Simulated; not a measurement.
# Ge2O4, a composed functional: a self-consistent calculation at fixed positions

Program: an electronic-structure code (development build), plane waves with its own PAW datasets. The cell is strained, with displaced atoms. It was generated, and needn't be a real material.

## Input

Lengths are in Å, energies in eV and positions fractional. Keys for the starting density, mixing and convergence are left out.

```yaml
crystal:
  lattice:
    - [4.434837, -0.011586, -0.008427]
    - [-0.011586, 4.436656, 0.008269]
    - [-0.005482, 0.005379, 2.912185]
  atoms:
    - { symbol: Ge, position: [0.996254, 0.963173, 0.998635] }
    - { symbol: Ge, position: [0.48182, 0.501333, 0.49111] }
    - { symbol: O, position: [0.302282, 0.288426, 0.038515] }
    - { symbol: O, position: [0.236905, 0.806508, 0.513398] }
    - { symbol: O, position: [0.683658, 0.672971, 0.036008] }
    - { symbol: O, position: [0.805639, 0.178163, 0.497523] }
kpoints:
  mp_grid: { grid: [4, 4, 6], shift: [0.5, 0.5, 0.0] }
magnetization:
  spin_polarized: false
scf:
  occupations: { method: fermi_dirac }
  lower_state_search: "off"
hamiltonian:
  pseudopotentials: { kind: paw }
  xc: { exchange: r2scan, correlation: pbe }
basis:
  ecutwfc: 500
```

## Result

- Free energy: -10879.3430 eV per cell, -1813.2238 eV per atom (its zero depends on the PAW datasets)
- Energy extrapolated to zero smearing: -10879.3430 eV per cell
- Valence electrons: 52
- k-points at the start of the run: 48
- Spin: not polarised

Electrons near each atom are the smooth valence density's integral over a sphere (radii in Å: Ge 1.40, O 0.95). The spheres may overlap, only waves up to 11 Å⁻¹ are summed, and the values aren't ionic charges.

| Atom | Electrons |
|---|---|
| Ge 1 | 13.97 |
| Ge 2 | 14.74 |
| O 3 | 5.86 |
| O 4 | 5.91 |
| O 5 | 5.91 |
| O 6 | 5.80 |

Long-wave Fourier components of the smooth valence density, as the integral over the cell of the density times exp(-iG·r), in electrons:

| h k l | d, Å | Re | Im |
|---|---|---|---|
| 0 1 0 | 4.437 | 0.13 | 2.31 |
| 1 0 0 | 4.435 | -1.56 | -1.47 |
| 1 -1 0 | 3.145 | 20.8 | -0.09 |
| 1 1 0 | 3.128 | 21.1 | 1.56 |
| 0 0 1 | 2.912 | -0.20 | -2.22 |
| 0 1 1 | 2.439 | 10.4 | 2.65 |
| 1 0 -1 | 2.438 | 12.1 | 0.10 |
| 0 1 -1 | 2.430 | 11.4 | 0.14 |
| 1 0 1 | 2.430 | 12.6 | 2.48 |
| 0 2 0 | 2.218 | 5.22 | 1.70 |
| 2 0 0 | 2.217 | 4.49 | 3.38 |
| 1 -1 -1 | 2.142 | 11.7 | -1.89 |
| 1 1 -1 | 2.132 | -11.5 | -0.15 |
| 1 1 1 | 2.131 | -11.5 | 1.88 |

This state isn't known to be the ground state.
